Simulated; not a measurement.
# Hf2O8Cr2, a composed functional: a self-consistent calculation at fixed positions

Program: an electronic-structure code (development build), plane waves with its own PAW datasets. The cell is a known structure type with other elements put in, at an estimated volume. It was generated, and needn't be a real material.

## Input

Lengths are in Å, energies in eV and positions fractional. Keys for the starting density, mixing and convergence are left out.

```yaml
crystal:
  lattice:
    - [-3.429615, 3.429615, 3.014569]
    - [3.429615, -3.429615, 3.014569]
    - [3.429615, 3.429615, -3.014569]
  atoms:
    - { symbol: Hf, position: [0.875, 0.125, 0.75] }
    - { symbol: Hf, position: [0.125, 0.875, 0.25] }
    - { symbol: O, position: [0.634, 0.197, 0.437] }
    - { symbol: O, position: [0.197, 0.26, 0.563] }
    - { symbol: O, position: [0.26, 0.197, 0.063] }
    - { symbol: O, position: [0.197, 0.634, 0.937] }
    - { symbol: O, position: [0.366, 0.803, 0.563] }
    - { symbol: O, position: [0.803, 0.366, 0.063] }
    - { symbol: O, position: [0.74, 0.803, 0.937] }
    - { symbol: O, position: [0.803, 0.74, 0.437] }
    - { symbol: Cr, position: [0.625, 0.375, 0.25] }
    - { symbol: Cr, position: [0.375, 0.625, 0.75] }
kpoints:
  mp_grid: { grid: [4, 4, 4], shift: [0.0, 0.0, 0.0] }
magnetization:
  spin_polarized: false
scf:
  occupations: { method: tetrahedron }
  lower_state_search: "off"
hamiltonian:
  pseudopotentials: { kind: paw }
  xc:
    exchange: { pbe: { weight: 1.0, kappa: 0.531, mu: 0.124 } }
    correlation: pbe
basis:
  ecutwfc: 420
```

## Result

- Free energy: -42328.4226 eV per cell, -3527.3686 eV per atom (its zero depends on the PAW datasets)
- Valence electrons: 128
- k-points at the start of the run: 13
- Spin: not polarised

Electrons near each atom are the smooth valence density's integral over a sphere (radii in Å: Hf 1.40, O 0.95, Cr 1.40). The spheres may overlap, only waves up to 11 Å⁻¹ are summed, and the values aren't ionic charges.

| Atom | Electrons |
|---|---|
| Hf 1 | 23.96 |
| Hf 2 | 23.96 |
| O 3 | 5.77 |
| O 4 | 5.77 |
| O 5 | 5.77 |
| O 6 | 5.77 |
| O 7 | 5.77 |
| O 8 | 5.77 |
| O 9 | 5.77 |
| O 10 | 5.77 |
| Cr 11 | 16.62 |
| Cr 12 | 16.62 |

Long-wave Fourier components of the smooth valence density, as its integral over the cell times exp(-iG·r), in electrons:

| h k l | d, Å | Re | Im |
|---|---|---|---|
| 0 1 0 | 4.528 | 13.0 | 0.00 |
| 0 1 -1 | 4.528 | -13.0 | 0.00 |
| 1 0 0 | 4.528 | 13.0 | 0.00 |
| 1 0 -1 | 4.528 | 13.0 | 0.00 |
| 1 -1 1 | 3.430 | -62.9 | 0.00 |
| 1 -1 -1 | 3.430 | 62.9 | 0.00 |
| 0 1 1 | 2.734 | 0.69 | 0.00 |
| 0 1 -2 | 2.734 | -0.69 | 0.00 |
| 1 0 1 | 2.734 | -0.69 | 0.00 |
| 1 -2 0 | 2.734 | -0.69 | 0.00 |
| 1 -2 1 | 2.734 | -0.69 | 0.00 |
| 1 0 -2 | 2.734 | -0.69 | 0.00 |
| 2 -1 0 | 2.734 | -0.69 | 0.00 |
| 2 -1 -1 | 2.734 | 0.69 | 0.00 |

This state isn't known to be the ground state.
